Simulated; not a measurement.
# NaCrS2, a composed functional: a self-consistent calculation at fixed positions

Program: an electronic-structure code (development build), plane waves with its own PAW datasets. The cell is strained, with displaced atoms. It was generated, and needn't be a real material.

## Input

Lengths are in Å, energies in eV and positions fractional. Keys for the starting density, mixing and convergence are left out.

```yaml
crystal:
  lattice:
    - [1.905466, 3.136755, -0.006204]
    - [-1.773943, 3.06082, -0.002208]
    - [-0.051147, -2.074733, 6.58117]
  atoms:
    - { symbol: Na, position: [0.501488, 0.501441, 0.482621] }
    - { symbol: Cr, position: [0.035252, 0.055906, 0.037064], spin: 3.0 }
    - { symbol: S, position: [0.187705, 0.316575, 0.780525] }
    - { symbol: S, position: [0.691507, 0.742989, 0.202668] }
kpoints:
  mp_grid: { grid: [6, 6, 3], shift: [0, 0, 0] }
magnetization:
  spin_polarized: true
scf:
  occupations: { method: fermi_dirac, width: 0.0933 }
hamiltonian:
  pseudopotentials: { kind: paw }
  xc: { exchange: pbe, correlation: pbe, exx: { coeff: 0.11 } }
basis:
  ecutwfc: 420
```

## Result

- Free energy: -6671.8591 eV per cell, -1667.9648 eV per atom (its zero depends on the PAW datasets)
- Energy extrapolated to zero smearing: -6671.8589 eV per cell
- Valence electrons: 35
- k-points at the start of the run: 56
- Spin: collinear
- Total spin moment of the cell: about 3.0 μB

Electrons near each atom are the smooth valence density's integral over a sphere (radii in Å: Na 1.40, Cr 1.40, S 1.32). The spheres may overlap, only waves up to 11 Å⁻¹ are summed, and the values aren't ionic charges. The spin moments are the program's own, from other spheres that don't overlap.

| Atom | Electrons | Spin moment, μB |
|---|---|---|
| Na 1 | 8.34 | 0.00 |
| Cr 2 | 13.24 | 2.70 |
| S 3 | 5.27 | -0.11 |
| S 4 | 5.55 | -0.05 |

Long-wave Fourier components of the smooth valence density, as the integral over the cell of the density times exp(-iG·r), in electrons:

| h k l | d, Å | Re | Im |
|---|---|---|---|
| 0 0 1 | 6.578 | 6.58 | -3.59 |
| 0 0 2 | 3.289 | 10.0 | -3.49 |
| 1 0 0 | 3.178 | 2.64 | -1.97 |
| 0 1 0 | 3.068 | 0.91 | -2.92 |
| 1 0 -1 | 3.065 | 11.1 | -2.45 |
| 1 1 -1 | 3.061 | 2.08 | -2.33 |
| 0 1 -1 | 2.962 | 10.7 | -0.63 |
| 1 1 0 | 2.952 | 9.37 | -6.15 |
| 1 0 1 | 2.693 | 17.9 | -1.48 |
| 0 1 1 | 2.629 | 16.9 | -4.54 |
| 1 1 -2 | 2.626 | 18.4 | -2.04 |
| 1 0 -2 | 2.500 | 0.33 | 2.83 |
| 0 1 -2 | 2.440 | 1.25 | 2.51 |
| 1 1 1 | 2.433 | -1.98 | -6.71 |

This state isn't known to be the ground state. A hybrid can settle in a wrong state on a partly filled d or f shell, so these values are doubtful.
